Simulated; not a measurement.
# F6PtMn, PBE: a self-consistent calculation at fixed positions

Program: an electronic-structure code (development build), plane waves with its own PAW datasets. The cell is strained, with displaced atoms. It was generated, and needn't be a real material.

## Input

Lengths are in Å, energies in eV and positions fractional. Keys for the starting density, mixing and convergence are left out.

```yaml
crystal:
  lattice:
    - [5.017384, -0.020767, -0.002779]
    - [-2.526677, 4.432366, 0.00348]
    - [0.0094, -2.945736, 4.593943]
  atoms:
    - { symbol: F, position: [0.225054, 0.869818, 0.749476] }
    - { symbol: F, position: [0.867042, 0.111461, 0.753667] }
    - { symbol: F, position: [0.643645, 0.516817, 0.757128] }
    - { symbol: F, position: [0.755796, 0.1114, 0.248227] }
    - { symbol: F, position: [0.137093, 0.886176, 0.235552] }
    - { symbol: F, position: [0.353522, 0.46731, 0.231307] }
    - { symbol: Pt, position: [0.018566, 0.011251, 0.994771] }
    - { symbol: Mn, position: [0.499675, 0.005764, 0.507546] }
kpoints:
  mp_grid: { grid: [4, 5, 4], shift: [0.0, 0.5, 0.0] }
magnetization:
  spin_polarized: false
scf:
  occupations: { method: fermi_dirac }
  lower_state_search: "off"
hamiltonian:
  pseudopotentials: { kind: paw }
  xc: pbe
basis:
  ecutwfc: 420
```

## Result

- Free energy: -21265.8978 eV per cell, -2658.2372 eV per atom (its zero depends on the PAW datasets)
- Energy extrapolated to zero smearing: -21265.7706 eV per cell
- Valence electrons: 75
- k-points at the start of the run: 42
- Spin: not polarised

Electrons near each atom are the smooth valence density's integral over a sphere (radii in Å: F 0.96, Pt 1.40, Mn 1.40). The spheres may overlap, only waves up to 11 Å⁻¹ are summed, and the values aren't ionic charges.

| Atom | Electrons |
|---|---|
| F 1 | 6.84 |
| F 2 | 6.77 |
| F 3 | 6.74 |
| F 4 | 6.73 |
| F 5 | 6.76 |
| F 6 | 6.83 |
| Pt 7 | 18.25 |
| Mn 8 | 14.69 |

Long-wave Fourier components of the smooth valence density, as its integral over the cell times exp(-iG·r), in electrons:

| h k l | d, Å | Re | Im |
|---|---|---|---|
| 0 0 1 | 4.595 | 3.34 | 1.08 |
| 0 1 -1 | 4.209 | 3.22 | -0.80 |
| 1 -1 0 | 4.176 | 2.87 | -1.43 |
| 1 0 0 | 4.147 | 2.98 | -1.60 |
| 0 1 0 | 3.724 | 29.7 | -1.32 |
| 1 -1 1 | 3.694 | 30.0 | -0.36 |
| 1 0 -1 | 3.679 | 29.8 | -2.56 |
| 0 1 -2 | 2.717 | 13.6 | -0.79 |
| 1 -1 -1 | 2.710 | 15.0 | 0.07 |
| 1 0 1 | 2.700 | 13.5 | -1.11 |
| 1 -2 1 | 2.551 | 5.65 | 1.00 |
| 1 1 -1 | 2.533 | 5.38 | -2.82 |
| 2 -1 0 | 2.509 | 3.47 | -1.36 |
| 0 1 1 | 2.341 | -2.61 | 0.11 |

This state isn't known to be the ground state.
